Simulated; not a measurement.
# Rb4Au2Na2O8, a composed functional: a self-consistent calculation at fixed positions

Program: an electronic-structure code (development build), plane waves with its own PAW datasets. The cell is a slab in vacuum. It was generated, and needn't be a real material.

## Input

Lengths are in Å, energies in eV and positions fractional. Keys for the starting density, mixing and convergence are left out.

```yaml
crystal:
  lattice:
    - [5.992196, 0.0, 0.0]
    - [0.061237, -6.015851, 0.0]
    - [0.0, 0.0, 23.61450287]
  atoms:
    - { symbol: Rb, position: [0.269078, 0.253551, 0.6311289] }
    - { symbol: Rb, position: [0.761246, 0.651895, 0.63310749] }
    - { symbol: Rb, position: [0.253184, 0.841178, 0.38595792] }
    - { symbol: Rb, position: [0.755083, 0.073619, 0.51712298] }
    - { symbol: Au, position: [0.276546, 0.746118, 0.54593313] }
    - { symbol: Au, position: [0.733152, 0.195161, 0.35994829] }
    - { symbol: Na, position: [0.263363, 0.34323, 0.45936723] }
    - { symbol: Na, position: [0.755928, 0.595467, 0.44064436] }
    - { symbol: O, position: [0.266701, 0.738938, 0.6238925] }
    - { symbol: O, position: [0.748096, 0.13871, 0.64005171] }
    - { symbol: O, position: [0.254047, 0.987489, 0.51281192] }
    - { symbol: O, position: [0.756739, 0.93458, 0.3802739] }
    - { symbol: O, position: [0.020462, 0.58655, 0.51853211] }
    - { symbol: O, position: [0.532381, 0.332158, 0.38544731] }
    - { symbol: O, position: [0.984804, 0.347354, 0.38479204] }
    - { symbol: O, position: [0.468357, 0.575312, 0.51265093] }
kpoints:
  mp_grid: { grid: [3, 3, 1], shift: [0.0, 0.5, 0.0] }
magnetization:
  spin_polarized: false
scf:
  occupations: { method: gaussian, width: 0.0391 }
  lower_state_search: "off"
hamiltonian:
  pseudopotentials: { kind: paw }
  xc: { exchange: b88, correlation: lyp }
efield:
  axis: 3
  dipole_correction: true
basis:
  ecutwfc: 420
```

## Result

- Free energy: -46986.1456 eV per cell, -2936.6341 eV per atom (its zero depends on the PAW datasets)
- Energy extrapolated to zero smearing: -46986.1320 eV per cell
- Valence electrons: 140
- k-points at the start of the run: 5
- Spin: not polarised

Electrons near each atom are the smooth valence density's integral over a sphere (radii in Å: Rb 1.40, Au 1.40, Na 1.40, O 0.95). The spheres may overlap, only waves up to 11 Å⁻¹ are summed, and the values aren't ionic charges.

| Atom | Electrons |
|---|---|
| Rb 1 | 7.45 |
| Rb 2 | 7.45 |
| Rb 3 | 7.44 |
| Rb 4 | 7.46 |
| Au 5 | 19.65 |
| Au 6 | 19.96 |
| Na 7 | 8.39 |
| Na 8 | 8.35 |
| O 9 | 5.60 |
| O 10 | 5.38 |
| O 11 | 5.90 |
| O 12 | 5.90 |
| O 13 | 5.59 |
| O 14 | 6.08 |
| O 15 | 5.62 |
| O 16 | 5.79 |

Long-wave Fourier components of the smooth valence density, as its integral over the cell times exp(-iG·r), in electrons:

| h k l | d, Å | Re | Im |
|---|---|---|---|
| 0 0 1 | 23.614 | -114 | -7.93 |
| 0 0 2 | 11.807 | 52.0 | 10.4 |
| 0 0 3 | 7.872 | 6.30 | -5.33 |
| 0 1 0 | 6.016 | -1.92 | -0.03 |
| 1 0 0 | 5.992 | -5.29 | 0.50 |
| 0 0 4 | 5.904 | -29.9 | -5.10 |
| 0 1 1 | 5.830 | -13.2 | -8.47 |
| 0 1 -1 | 5.830 | 21.4 | -2.52 |
| 1 0 1 | 5.808 | 21.8 | 5.83 |
| 1 0 -1 | 5.808 | -13.2 | 6.02 |
| 0 1 2 | 5.360 | 17.0 | 19.1 |
| 0 1 -2 | 5.360 | -34.1 | 15.1 |
| 1 0 2 | 5.343 | -27.7 | -19.0 |
| 1 0 -2 | 5.343 | 23.6 | -20.1 |

This state isn't known to be the ground state.
